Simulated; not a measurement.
# O6Ba2SbBi, r2SCAN: a self-consistent calculation at fixed positions

Program: an electronic-structure code (development build), plane waves with its own PAW datasets. The cell is strained, with displaced atoms. It was generated, and needn't be a real material.

## Input

Lengths are in Å, energies in eV and positions fractional. Keys for the starting density, mixing and convergence are left out.

```yaml
crystal:
  lattice:
    - [6.168539, -0.004135, -0.011161]
    - [3.064073, 5.406973, -0.010663]
    - [3.057336, 1.789651, 5.057056]
  atoms:
    - { symbol: O, position: [0.227335, 0.301321, 0.737183] }
    - { symbol: O, position: [0.708763, 0.235995, 0.310911] }
    - { symbol: O, position: [0.280288, 0.7419, 0.235158] }
    - { symbol: O, position: [0.771863, 0.694746, 0.275014] }
    - { symbol: O, position: [0.290724, 0.766267, 0.701378] }
    - { symbol: O, position: [0.684345, 0.283428, 0.755201] }
    - { symbol: Ba, position: [0.263902, 0.277349, 0.245751] }
    - { symbol: Ba, position: [0.738226, 0.736683, 0.752809] }
    - { symbol: Sb, position: [0.484971, 0.501866, 0.51201] }
    - { symbol: Bi, position: [0.000228, 0.00407, 0.993075] }
kpoints:
  mp_grid: { grid: [4, 4, 4], shift: [0.5, 0.0, 0.0] }
magnetization:
  spin_polarized: false
scf:
  occupations: { method: gaussian, width: 0.0138 }
  lower_state_search: "off"
hamiltonian:
  pseudopotentials: { kind: paw }
  xc: r2scan
basis:
  ecutwfc: 500
```

## Result

- Free energy: -34256.7467 eV per cell, -3425.6747 eV per atom (its zero depends on the PAW datasets)
- Energy extrapolated to zero smearing: -34256.7467 eV per cell
- Valence electrons: 86
- k-points at the start of the run: 32
- Spin: not polarised

Electrons near each atom are the smooth valence density's integral over a sphere (radii in Å: O 0.95, Ba 1.40, Sb 1.40, Bi 1.40). The spheres may overlap, only waves up to 11 Å⁻¹ are summed, and the values aren't ionic charges.

| Atom | Electrons |
|---|---|
| O 1 | 5.70 |
| O 2 | 5.66 |
| O 3 | 5.66 |
| O 4 | 5.65 |
| O 5 | 5.69 |
| O 6 | 5.73 |
| Ba 7 | 7.32 |
| Ba 8 | 7.32 |
| Sb 9 | 13.57 |
| Bi 10 | 12.59 |

Long-wave Fourier components of the smooth valence density, as the integral over the cell of the density times exp(-iG·r), in electrons:

| h k l | d, Å | Re | Im |
|---|---|---|---|
| 0 1 0 | 5.101 | -6.12 | -0.04 |
| 1 0 0 | 5.067 | -5.98 | -1.42 |
| 0 0 1 | 5.064 | -4.48 | 1.55 |
| 1 1 1 | 5.035 | 0.04 | -0.04 |
| 0 1 1 | 4.399 | 20.8 | -0.64 |
| 1 1 0 | 4.387 | 20.5 | 1.32 |
| 1 0 1 | 4.377 | 20.9 | -1.58 |
| 1 -1 0 | 3.119 | 15.0 | -0.35 |
| 0 1 -1 | 3.113 | 14.9 | 0.51 |
| 1 2 1 | 3.107 | 15.3 | -0.33 |
| 1 0 -1 | 3.106 | 15.7 | 1.09 |
| 1 1 2 | 3.087 | 15.2 | -1.10 |
| 2 1 1 | 3.084 | 15.0 | -0.99 |
| 0 2 1 | 2.661 | -5.47 | 0.92 |

This state isn't known to be the ground state.
